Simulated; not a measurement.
# Rh4Ce4Ge4, r2SCAN: a self-consistent calculation at fixed positions

Program: an electronic-structure code (development build), plane waves with its own PAW datasets. The cell is a slab in vacuum. It was generated, and needn't be a real material.

## Input

Lengths are in Å, energies in eV and positions fractional. Keys for the starting density, mixing and convergence are left out.

```yaml
crystal:
  lattice:
    - [4.448933, 0.0, 0.0]
    - [-0.117041, -16.027169, 0.0]
    - [0.0, 0.0, 19.9615582]
  atoms:
    - { symbol: Rh, position: [0.237256, 0.101539, 0.55317171] }
    - { symbol: Rh, position: [0.764131, 0.712204, 0.51467082] }
    - { symbol: Rh, position: [0.236656, 0.836368, 0.52250246] }
    - { symbol: Rh, position: [0.737967, 0.439815, 0.47463748] }
    - { symbol: Ce, position: [0.210487, 0.300448, 0.57418154] }
    - { symbol: Ce, position: [0.757033, 0.022265, 0.49623865] }
    - { symbol: Ce, position: [0.271999, 0.5338, 0.54758361] }
    - { symbol: Ce, position: [0.750156, 0.264998, 0.44982853] }
    - { symbol: Ge, position: [0.213363, 0.379506, 0.42581846] }
    - { symbol: Ge, position: [0.718989, 0.823552, 0.45347999] }
    - { symbol: Ge, position: [0.200746, 0.704398, 0.56509645] }
    - { symbol: Ge, position: [0.729267, 0.584295, 0.44889219] }
kpoints:
  mp_grid: { grid: [4, 2, 1], shift: [0.5, 0.0, 0.0] }
magnetization:
  spin_polarized: false
scf:
  occupations: { method: fermi_dirac }
  lower_state_search: standard
hamiltonian:
  pseudopotentials: { kind: paw }
  xc: r2scan
efield:
  axis: 3
  dipole_correction: true
basis:
  ecutwfc: 500
```

## Result

- Free energy: -69225.1981 eV per cell, -5768.7665 eV per atom (its zero depends on the PAW datasets)
- Energy extrapolated to zero smearing: -69224.6382 eV per cell
- Valence electrons: 172
- k-points at the start of the run: 4
- Spin: not polarised

Electrons near each atom are the smooth valence density's integral over a sphere (radii in Å: Rh 1.40, Ce 1.40, Ge 1.40). The spheres may overlap, only waves up to 11 Å⁻¹ are summed, and the values aren't ionic charges.

| Atom | Electrons |
|---|---|
| Rh 1 | 16.09 |
| Rh 2 | 16.60 |
| Rh 3 | 16.17 |
| Rh 4 | 16.29 |
| Ce 5 | 9.29 |
| Ce 6 | 9.27 |
| Ce 7 | 9.32 |
| Ce 8 | 9.38 |
| Ge 9 | 12.92 |
| Ge 10 | 13.11 |
| Ge 11 | 13.41 |
| Ge 12 | 12.94 |

Long-wave Fourier components of the smooth valence density, as the integral over the cell of the density times exp(-iG·r), in electrons:

| h k l | d, Å | Re | Im |
|---|---|---|---|
| 0 0 1 | 19.962 | -162 | 2.43 |
| 0 1 0 | 16.027 | -21.6 | 16.1 |
| 0 1 1 | 12.497 | 15.0 | -9.13 |
| 0 1 -1 | 12.497 | 23.7 | -25.2 |
| 0 0 2 | 9.981 | 134 | -3.93 |
| 0 1 2 | 8.472 | -5.15 | 4.80 |
| 0 1 -2 | 8.472 | -21.4 | 34.6 |
| 0 2 0 | 8.014 | -16.4 | 8.69 |
| 0 2 1 | 7.437 | 27.4 | -13.1 |
| 0 2 -1 | 7.437 | 2.15 | -2.67 |
| 0 0 3 | 6.654 | -96.0 | 4.13 |
| 0 2 2 | 6.249 | -33.2 | 15.3 |
| 0 2 -2 | 6.249 | 12.3 | -3.39 |
| 0 1 3 | 6.145 | -5.37 | -2.54 |

This state isn't known to be the ground state. Spin polarisation was switched off, and a magnetic state may lie much lower.
